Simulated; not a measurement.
# F6PdZn, PBE: a self-consistent calculation at fixed positions

Program: an electronic-structure code (development build), plane waves with its own PAW datasets. The cell is strained, with displaced atoms. It was generated, and needn't be a real material.

## Input

Lengths are in Å, energies in eV and positions fractional. Keys for the starting density, mixing and convergence are left out.

```yaml
crystal:
  lattice:
    - [2.531678, 4.363867, 0.007673]
    - [-2.5341, 4.365265, 0.002605]
    - [0.00548, -2.90424, 4.634994]
  atoms:
    - { symbol: F, position: [0.175131, 0.661462, 0.758249] }
    - { symbol: F, position: [0.914562, 0.236548, 0.751915] }
    - { symbol: F, position: [0.601047, 0.88613, 0.769602] }
    - { symbol: F, position: [0.82702, 0.349305, 0.271567] }
    - { symbol: F, position: [0.105043, 0.769501, 0.238816] }
    - { symbol: F, position: [0.384753, 0.069457, 0.237166] }
    - { symbol: Pd, position: [0.975929, 0.016974, 0.011803] }
    - { symbol: Zn, position: [0.543742, 0.467262, 0.525881] }
kpoints:
  mp_grid: { grid: [4, 4, 4], shift: [0.5, 0.0, 0.5] }
magnetization:
  spin_polarized: false
scf:
  occupations: { method: fermi_dirac, width: 0.0135 }
  lower_state_search: "off"
hamiltonian:
  pseudopotentials: { kind: paw }
  xc: pbe
basis:
  ecutwfc: 420
```

## Result

- Free energy: -15137.2367 eV per cell, -1892.1546 eV per atom (its zero depends on the PAW datasets)
- Energy extrapolated to zero smearing: -15137.2367 eV per cell
- Valence electrons: 72
- k-points at the start of the run: 32
- Spin: not polarised

Electrons near each atom are the smooth valence density's integral over a sphere (radii in Å: F 0.96, Pd 1.40, Zn 1.40). The spheres may overlap, only waves up to 11 Å⁻¹ are summed, and the values aren't ionic charges.

| Atom | Electrons |
|---|---|
| F 1 | 6.74 |
| F 2 | 6.71 |
| F 3 | 6.68 |
| F 4 | 6.85 |
| F 5 | 6.70 |
| F 6 | 6.67 |
| Pd 7 | 18.65 |
| Zn 8 | 11.31 |

Long-wave Fourier components of the smooth valence density, as its integral over the cell times exp(-iG·r), in electrons:

| h k l | d, Å | Re | Im |
|---|---|---|---|
| 0 0 1 | 4.638 | 5.89 | 0.63 |
| 1 0 0 | 4.182 | 10.7 | 3.54 |
| 0 1 0 | 4.179 | 9.01 | -1.71 |
| 1 1 -1 | 4.162 | 5.67 | 2.30 |
| 0 1 -1 | 3.709 | 27.1 | 5.26 |
| 1 0 -1 | 3.702 | 24.4 | 0.68 |
| 1 1 0 | 3.701 | 23.7 | -3.09 |
| 1 0 1 | 2.728 | 13.8 | -3.45 |
| 0 1 1 | 2.724 | 15.5 | -0.91 |
| 1 1 -2 | 2.717 | 15.0 | 6.50 |
| 1 -1 0 | 2.533 | -1.20 | -0.83 |
| 1 2 -1 | 2.524 | 4.36 | 1.53 |
| 2 1 -1 | 2.522 | 8.10 | 0.00 |
| 0 1 -2 | 2.350 | -0.91 | -3.70 |

This state isn't known to be the ground state.
